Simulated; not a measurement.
# V4As3K, PBE +U with spin-orbit coupling: a self-consistent calculation at fixed positions

Program: an electronic-structure code (development build), plane waves with its own PAW datasets. The cell is a known structure type with other elements put in, at an estimated volume. It was generated, and needn't be a real material.

## Input

Lengths are in Å, energies in eV and positions fractional. Keys for the starting density, mixing and convergence are left out.

```yaml
crystal:
  lattice:
    - [2.08164, 3.605501, 0.0]
    - [-2.08164, 3.605501, 0.0]
    - [0.0, -2.403668, 11.145161]
  atoms:
    - { symbol: V, position: [0.08918, 0.08918, 0.26754], spin: 2, spin_axis: [0.0, -0.21082, 0.97752] }
    - { symbol: V, position: [0.91082, 0.91082, 0.73246], spin: 2, spin_axis: [0.0, -0.21082, 0.97752] }
    - { symbol: V, position: [0.30141, 0.30141, 0.90423], spin: 2, spin_axis: [0.0, -0.21082, 0.97752] }
    - { symbol: V, position: [0.69859, 0.69859, 0.09577], spin: 2, spin_axis: [0.0, -0.21082, 0.97752] }
    - { symbol: As, position: [0.22775, 0.22775, 0.68325] }
    - { symbol: As, position: [0.77225, 0.77225, 0.31675] }
    - { symbol: As, position: [0.0, 0.0, 0.0] }
    - { symbol: K, position: [0.5, 0.5, 0.5] }
kpoints:
  mp_grid: { grid: [5, 5, 2], shift: [0.0, 0.0, 0.5] }
magnetization:
  noncollinear: true
  spin_orbit: true
scf:
  occupations: { method: fermi_dirac }
hamiltonian:
  pseudopotentials: { kind: paw_fr }
  xc: pbe
  hubbard:
    projectors: all-electron-ortho-atomic
    sites: [{ species: V, l: d, u_eff: 1.34 }]
basis:
  ecutwfc: 420
```

## Result

- Free energy: -27752.3117 eV per cell, -3469.0390 eV per atom (its zero depends on the PAW datasets)
- Energy extrapolated to zero smearing: -27752.2413 eV per cell
- Valence electrons: 106
- k-points at the start of the run: 15
- Spin: spinor wavefunctions
- Total spin moment of the cell: about (0.0, -0.1, 11.9) μB

Electrons near each atom are the smooth valence density's integral over a sphere (radii in Å: V 1.40, As 1.40, K 1.40). The spheres may overlap, only waves up to 11 Å⁻¹ are summed, and the values aren't ionic charges. The spin moments are the program's own, under a smooth weight round each atom that overlaps its neighbours', so an atom can show some of a neighbour's spin and they needn't add up to the total.

| Atom | Electrons | Spin moment (x, y, z), μB |
|---|---|---|
| V 1 | 12.08 | 0.00, -0.03, 2.32 |
| V 2 | 12.08 | 0.00, -0.03, 2.32 |
| V 3 | 12.06 | 0.00, -0.02, 2.43 |
| V 4 | 12.06 | 0.00, -0.02, 2.43 |
| As 5 | 14.44 | 0.00, 0.00, -0.05 |
| As 6 | 14.44 | 0.00, 0.00, -0.05 |
| As 7 | 14.32 | 0.00, 0.00, -0.05 |
| K 8 | 7.96 | 0.00, 0.00, 0.02 |

Eigenvalues of the Hubbard occupation matrices (spin and orbital together):

- V 1 3d: 0.04 0.05 0.07 0.13 0.14 0.52 0.56 0.74 0.74 0.88
- V 2 3d: 0.04 0.05 0.07 0.13 0.14 0.52 0.56 0.74 0.74 0.88
- V 3 3d: 0.04 0.04 0.09 0.09 0.09 0.59 0.60 0.76 0.77 0.81
- V 4 3d: 0.04 0.04 0.09 0.09 0.09 0.59 0.60 0.76 0.77 0.81

Long-wave Fourier components of the smooth valence density, as its integral over the cell times exp(-iG·r), in electrons:

| h k l | d, Å | Re | Im |
|---|---|---|---|
| 0 0 1 | 11.145 | 12.0 | 0.00 |
| 0 0 2 | 5.573 | -11.0 | 0.00 |
| 0 0 3 | 3.715 | 29.0 | 0.00 |
| 0 1 0 | 3.585 | 18.4 | 0.00 |
| 1 0 0 | 3.585 | 18.4 | 0.00 |
| 1 1 -1 | 3.585 | 18.4 | 0.00 |
| 0 1 -1 | 3.525 | -11.3 | 0.00 |
| 1 0 -1 | 3.525 | -11.3 | 0.00 |
| 1 1 0 | 3.525 | -11.3 | 0.00 |
| 0 1 1 | 3.311 | 28.3 | 0.00 |
| 1 0 1 | 3.311 | 28.3 | 0.00 |
| 1 1 -2 | 3.311 | 28.3 | 0.00 |
| 0 1 -2 | 3.174 | -15.1 | 0.00 |
| 1 0 -2 | 3.174 | -15.1 | 0.00 |

This state isn't known to be the ground state.
